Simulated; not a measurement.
# YbN, BLYP: a self-consistent calculation at fixed positions

Program: an electronic-structure code (development build), plane waves with its own PAW datasets. The cell is a known structure type with other elements put in, then strained and with its atoms displaced. It was generated, and needn't be a real material.

## Input

Lengths are in Å, energies in eV and positions fractional. Keys for the starting density, mixing and convergence are left out.

```yaml
crystal:
  lattice:
    - [-0.002531, 2.314211, 2.313275]
    - [2.295104, 0.002754, 2.30799]
    - [2.297825, 2.311648, 3.3e-05]
  atoms:
    - { symbol: Yb, position: [0.995309, 0.986852, 0.00921] }
    - { symbol: "N", position: [0.570088, 0.429366, 0.511888] }
kpoints:
  mp_grid: { grid: [7, 7, 7], shift: [0.0, 0.5, 0.0] }
magnetization:
  spin_polarized: false
scf:
  occupations: { method: fermi_dirac }
  lower_state_search: "off"
hamiltonian:
  pseudopotentials: { kind: paw }
  xc: blyp
basis:
  ecutwfc: 420
```

## Result

- Free energy: -14205.6643 eV per cell, -7102.8321 eV per atom (its zero depends on the PAW datasets)
- Energy extrapolated to zero smearing: -14205.6055 eV per cell
- Valence electrons: 29
- k-points at the start of the run: 172
- Spin: not polarised

Electrons near each atom are the smooth valence density's integral over a sphere (radii in Å: Yb 1.40, N 1.02). The spheres may overlap, only waves up to 11 Å⁻¹ are summed, and the values aren't ionic charges.

| Atom | Electrons |
|---|---|
| Yb 1 | 22.54 |
| N 2 | 5.00 |

Long-wave Fourier components of the smooth valence density, as its integral over the cell times exp(-iG·r), in electrons:

| h k l | d, Å | Re | Im |
|---|---|---|---|
| 1 0 0 | 2.667 | 12.3 | 1.81 |
| 1 1 1 | 2.663 | 12.0 | 1.05 |
| 0 0 1 | 2.663 | 12.0 | -0.64 |
| 0 1 0 | 2.659 | 12.3 | -0.11 |
| 1 0 1 | 2.312 | 15.9 | -1.75 |
| 1 1 0 | 2.311 | 16.2 | 1.52 |
| 0 1 1 | 2.298 | 16.0 | 1.33 |
| 2 1 1 | 1.636 | 10.2 | 0.09 |
| 0 1 -1 | 1.632 | 10.1 | 1.93 |
| 1 0 -1 | 1.631 | 10.2 | 0.30 |
| 1 1 2 | 1.630 | 10.3 | -0.23 |
| 1 -1 0 | 1.629 | 9.82 | -1.52 |
| 1 2 1 | 1.627 | 10.1 | 1.71 |
| 2 1 0 | 1.394 | 6.07 | 1.30 |

This state isn't known to be the ground state.
